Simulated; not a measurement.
# Ca4C6Li2H2, r2SCAN: a self-consistent calculation at fixed positions

Program: an electronic-structure code (development build), plane waves with its own PAW datasets. The cell is strained, with displaced atoms. It was generated, and needn't be a real material.

## Input

Lengths are in Å, energies in eV and positions fractional. Keys for the starting density, mixing and convergence are left out.

```yaml
crystal:
  lattice:
    - [6.713648, 0.025151, 0.018442]
    - [0.025151, 6.71295, -0.011506]
    - [0.01014, -0.006326, 3.733286]
  atoms:
    - { symbol: Ca, position: [0.184374, 0.709093, 0.497866] }
    - { symbol: Ca, position: [0.329643, 0.192069, 0.487894] }
    - { symbol: Ca, position: [0.832851, 0.305924, 0.498334] }
    - { symbol: Ca, position: [0.678129, 0.821367, 0.52556] }
    - { symbol: C, position: [0.634365, 0.127935, 0.981439] }
    - { symbol: C, position: [0.878448, 0.636356, 0.975723] }
    - { symbol: C, position: [0.361542, 0.867408, 0.015164] }
    - { symbol: C, position: [0.125946, 0.338456, 0.006443] }
    - { symbol: C, position: [0.007425, 0.512592, 0.961074] }
    - { symbol: C, position: [0.48897, 0.991844, 0.998401] }
    - { symbol: Li, position: [0.97996, 0.98494, 0.996037] }
    - { symbol: Li, position: [0.512482, 0.50648, 0.99455] }
    - { symbol: H, position: [0.990071, 0.00734, 0.446112] }
    - { symbol: H, position: [0.511209, 0.503309, 0.497632] }
kpoints:
  mp_grid: { grid: [3, 3, 5], shift: [0.0, 0.5, 0.5] }
magnetization:
  spin_polarized: false
scf:
  occupations: { method: fermi_dirac }
  lower_state_search: "off"
hamiltonian:
  pseudopotentials: { kind: paw }
  xc: r2scan
basis:
  ecutwfc: 500
```

## Result

- Free energy: -9242.3637 eV per cell, -660.1688 eV per atom (its zero depends on the PAW datasets)
- Energy extrapolated to zero smearing: -9242.3637 eV per cell
- Valence electrons: 72
- k-points at the start of the run: 23
- Spin: not polarised

Electrons near each atom are the smooth valence density's integral over a sphere (radii in Å: Ca 1.40, C 1.06, Li 1.40, H 0.66). The spheres may overlap, only waves up to 11 Å⁻¹ are summed, and the values aren't ionic charges.

| Atom | Electrons |
|---|---|
| Ca 1 | 8.59 |
| Ca 2 | 8.59 |
| Ca 3 | 8.56 |
| Ca 4 | 8.59 |
| C 5 | 4.16 |
| C 6 | 4.49 |
| C 7 | 4.52 |
| C 8 | 4.00 |
| C 9 | 4.86 |
| C 10 | 5.01 |
| Li 11 | 2.95 |
| Li 12 | 2.80 |
| H 13 | 0.69 |
| H 14 | 0.68 |

Long-wave Fourier components of the smooth valence density, as its integral over the cell times exp(-iG·r), in electrons:

| h k l | d, Å | Re | Im |
|---|---|---|---|
| 1 0 0 | 6.713 | 0.31 | -0.12 |
| 0 1 0 | 6.713 | 2.34 | 0.37 |
| 1 1 0 | 4.765 | -10.0 | -0.26 |
| 1 -1 0 | 4.729 | -10.8 | 0.15 |
| 0 0 1 | 3.733 | -6.38 | 1.32 |
| 2 0 0 | 3.357 | -4.75 | 1.43 |
| 0 2 0 | 3.356 | -10.1 | 1.35 |
| 1 0 1 | 3.270 | -1.77 | 0.27 |
| 0 1 -1 | 3.267 | 0.88 | 1.27 |
| 0 1 1 | 3.258 | -1.78 | -0.21 |
| 1 0 -1 | 3.255 | 2.41 | -0.14 |
| 2 1 0 | 3.011 | 8.11 | -0.56 |
| 1 2 0 | 3.011 | -7.30 | 2.47 |
| 2 -1 0 | 2.993 | -10.5 | 1.06 |

This state isn't known to be the ground state.
